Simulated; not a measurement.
# Nb4Cr8, r2SCAN: a self-consistent calculation at fixed positions

Program: an electronic-structure code (development build), plane waves with its own PAW datasets. The cell is a slab in vacuum. It was generated, and needn't be a real material.

## Input

Lengths are in Å, energies in eV and positions fractional. Keys for the starting density, mixing and convergence are left out.

```yaml
crystal:
  lattice:
    - [4.801375, 0.0, 0.0]
    - [2.416312, -4.152231, 0.0]
    - [0.0, 0.0, 23.5642602]
  atoms:
    - { symbol: Nb, position: [0.02193, 0.097769, 0.36071576] }
    - { symbol: Nb, position: [0.361492, 0.448375, 0.52750172] }
    - { symbol: Nb, position: [0.392469, 0.419311, 0.39925604] }
    - { symbol: Nb, position: [0.690467, 0.72189, 0.564923] }
    - { symbol: Cr, position: [0.841776, 0.931347, 0.46593238] }
    - { symbol: Cr, position: [0.225033, 0.234118, 0.63076982] }
    - { symbol: Cr, position: [0.37819, 0.891446, 0.47592308] }
    - { symbol: Cr, position: [0.712665, 0.268785, 0.63435671] }
    - { symbol: Cr, position: [0.918823, 0.335849, 0.46728873] }
    - { symbol: Cr, position: [0.237747, 0.688908, 0.63928424] }
    - { symbol: Cr, position: [0.722394, 0.740276, 0.38220321] }
    - { symbol: Cr, position: [0.066876, 0.086447, 0.54917029] }
kpoints:
  mp_grid: { grid: [4, 4, 1], shift: [0.0, 0.0, 0.0] }
magnetization:
  spin_polarized: false
scf:
  occupations: { method: fermi_dirac, width: 0.0113 }
  lower_state_search: "off"
hamiltonian:
  pseudopotentials: { kind: paw }
  xc: r2scan
efield:
  axis: 3
  dipole_correction: true
  amplitude: 0.219
basis:
  ecutwfc: 500
```

## Result

- Free energy: -45303.1278 eV per cell, -3775.2606 eV per atom (its zero depends on the PAW datasets)
- Energy extrapolated to zero smearing: -45303.1237 eV per cell
- Valence electrons: 164
- k-points at the start of the run: 10
- Spin: not polarised

Electrons near each atom are the smooth valence density's integral over a sphere (radii in Å: Nb 1.40, Cr 1.40). The spheres may overlap, only waves up to 11 Å⁻¹ are summed, and the values aren't ionic charges.

| Atom | Electrons |
|---|---|
| Nb 1 | 11.30 |
| Nb 2 | 11.61 |
| Nb 3 | 11.33 |
| Nb 4 | 11.61 |
| Cr 5 | 14.20 |
| Cr 6 | 13.82 |
| Cr 7 | 14.48 |
| Cr 8 | 13.77 |
| Cr 9 | 14.39 |
| Cr 10 | 13.72 |
| Cr 11 | 13.54 |
| Cr 12 | 14.41 |

Long-wave Fourier components of the smooth valence density, as its integral over the cell times exp(-iG·r), in electrons:

| h k l | d, Å | Re | Im |
|---|---|---|---|
| 0 0 1 | 23.564 | -135 | 8.01 |
| 0 0 2 | 11.782 | 66.8 | -8.79 |
| 0 0 3 | 7.855 | -0.96 | 0.96 |
| 0 0 4 | 5.891 | -28.6 | 9.89 |
| 0 0 5 | 4.713 | 16.9 | -15.8 |
| 1 1 0 | 4.163 | 11.2 | -13.8 |
| 0 1 0 | 4.152 | 6.76 | -7.87 |
| 1 0 0 | 4.150 | 8.67 | -3.09 |
| 1 1 1 | 4.100 | -9.95 | 20.7 |
| 1 1 -1 | 4.100 | -5.07 | 5.29 |
| 0 1 1 | 4.089 | 1.17 | -0.35 |
| 0 1 -1 | 4.089 | -15.5 | 10.2 |
| 1 0 1 | 4.087 | 5.65 | -1.34 |
| 1 0 -1 | 4.087 | -19.8 | 3.74 |

This state isn't known to be the ground state.
